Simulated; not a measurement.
# MgLiSnAg, r2SCAN: a self-consistent calculation at fixed positions

Program: an electronic-structure code (development build), plane waves with its own PAW datasets. The cell is a known structure type with other elements put in, at an estimated volume, with no exact symmetry. It was generated, and needn't be a real material.

## Input

Lengths are in Å, energies in eV and positions fractional. Keys for the starting density, mixing and convergence are left out.

```yaml
crystal:
  lattice:
    - [-0.00364578, 3.37129788, 3.18859271]
    - [3.18637845, 0.09251059, 3.09243735]
    - [3.28013217, 3.36889523, -0.00124212]
  atoms:
    - { symbol: Mg, position: [0.475856, 0.455064, 0.536729] }
    - { symbol: Li, position: [0.697044, 0.766385, 0.775025] }
    - { symbol: Sn, position: [0.9588, 0.062496, 0.959466] }
    - { symbol: Ag, position: [0.195125, 0.251561, 0.278052] }
kpoints:
  mp_grid: { grid: [5, 5, 5], shift: [0.0, 0.0, 0.0] }
magnetization:
  spin_polarized: false
scf:
  occupations: { method: tetrahedron }
hamiltonian:
  pseudopotentials: { kind: paw }
  xc: r2scan
basis:
  ecutwfc: 500
```

## Result

- Free energy: -15774.4984 eV per cell, -3943.6246 eV per atom (its zero depends on the PAW datasets)
- Valence electrons: 46
- k-points at the start of the run: 63
- Spin: not polarised

Electrons near each atom are the smooth valence density's integral over a sphere (radii in Å: Mg 1.40, Li 1.40, Sn 1.40, Ag 1.40). The spheres may overlap, only waves up to 11 Å⁻¹ are summed, and the values aren't ionic charges.

| Atom | Electrons |
|---|---|
| Mg 1 | 8.99 |
| Li 2 | 2.91 |
| Sn 3 | 12.49 |
| Ag 4 | 18.29 |

Long-wave Fourier components of the smooth valence density, as its integral over the cell times exp(-iG·r), in electrons:

| h k l | d, Å | Re | Im |
|---|---|---|---|
| 1 0 0 | 3.772 | 6.01 | -10.4 |
| 0 0 1 | 3.765 | -0.31 | -7.99 |
| 1 1 1 | 3.760 | -0.06 | 11.8 |
| 0 1 0 | 3.622 | 1.49 | -18.0 |
| 1 0 1 | 3.322 | -0.15 | 1.18 |
| 0 1 1 | 3.233 | 0.99 | 2.15 |
| 1 1 0 | 3.139 | 0.80 | -2.83 |
| 1 1 2 | 2.350 | 23.9 | 1.81 |
| 2 1 1 | 2.317 | 21.8 | 9.89 |
| 1 0 -1 | 2.288 | 21.7 | 7.99 |
| 1 -1 0 | 2.285 | 21.6 | 6.94 |
| 0 1 -1 | 2.248 | 21.1 | 1.12 |
| 1 2 1 | 2.218 | 21.9 | 2.64 |
| 2 1 2 | 2.014 | 0.80 | -4.10 |

This state isn't known to be the ground state.
